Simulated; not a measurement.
# Ba2P4Zn4, PBE: a self-consistent calculation at fixed positions

Program: an electronic-structure code (development build), plane waves with its own PAW datasets. The cell is strained, with displaced atoms. It was generated, and needn't be a real material.

## Input

Lengths are in Å, energies in eV and positions fractional. Keys for the starting density, mixing and convergence are left out.

```yaml
crystal:
  lattice:
    - [-0.007568, 8.272172, -0.012587]
    - [4.133841, -0.003784, -0.001521]
    - [2.067532, 2.076508, -6.759689]
  atoms:
    - { symbol: Ba, position: [0.002493, 0.000535, 0.002919] }
    - { symbol: Ba, position: [0.499706, 0.001533, 0.005219] }
    - { symbol: P, position: [0.186748, 0.371921, 0.272946] }
    - { symbol: P, position: [0.678603, 0.365213, 0.277403] }
    - { symbol: P, position: [0.322331, 0.635843, 0.721825] }
    - { symbol: P, position: [0.81762, 0.635545, 0.716911] }
    - { symbol: Zn, position: [0.373999, 0.248367, 0.505103] }
    - { symbol: Zn, position: [0.880066, 0.242845, 0.499368] }
    - { symbol: Zn, position: [0.11819, 0.747175, 0.504407] }
    - { symbol: Zn, position: [0.627966, 0.753864, 0.497744] }
kpoints:
  mp_grid: { grid: [3, 5, 3], shift: [0.5, 0.0, 0.0] }
magnetization:
  spin_polarized: false
scf:
  occupations: { method: fermi_dirac }
  lower_state_search: "off"
hamiltonian:
  pseudopotentials: { kind: paw }
  xc: pbe
basis:
  ecutwfc: 420
```

## Result

- Free energy: -28204.4840 eV per cell, -2820.4484 eV per atom (its zero depends on the PAW datasets)
- Energy extrapolated to zero smearing: -28204.4765 eV per cell
- Valence electrons: 88
- k-points at the start of the run: 23
- Spin: not polarised

Electrons near each atom are the smooth valence density's integral over a sphere (radii in Å: Ba 1.40, P 1.39, Zn 1.40). The spheres may overlap, only waves up to 11 Å⁻¹ are summed, and the values aren't ionic charges.

| Atom | Electrons |
|---|---|
| Ba 1 | 7.29 |
| Ba 2 | 7.29 |
| P 3 | 4.50 |
| P 4 | 4.51 |
| P 5 | 4.51 |
| P 6 | 4.53 |
| Zn 7 | 11.22 |
| Zn 8 | 11.21 |
| Zn 9 | 11.20 |
| Zn 10 | 11.24 |

Long-wave Fourier components of the smooth valence density, as its integral over the cell times exp(-iG·r), in electrons:

| h k l | d, Å | Re | Im |
|---|---|---|---|
| 1 0 0 | 7.903 | 0.45 | 0.00 |
| 0 0 1 | 6.756 | -31.5 | -0.01 |
| 1 0 1 | 6.102 | -0.24 | -0.30 |
| 1 0 -1 | 4.518 | -1.11 | -0.63 |
| 2 0 1 | 3.958 | 1.67 | -0.41 |
| 0 1 1 | 3.954 | 2.51 | -0.37 |
| 0 1 0 | 3.952 | 2.94 | 0.04 |
| 2 0 0 | 3.951 | 3.53 | 0.01 |
| 1 -1 0 | 3.667 | 0.70 | 0.23 |
| 1 1 1 | 3.662 | 0.48 | -0.61 |
| 1 0 2 | 3.502 | -0.14 | 0.13 |
| 1 -1 -1 | 3.422 | -1.08 | -0.37 |
| 1 1 0 | 3.416 | -0.60 | 0.72 |
| 0 0 2 | 3.378 | 35.3 | -1.48 |

This state isn't known to be the ground state.
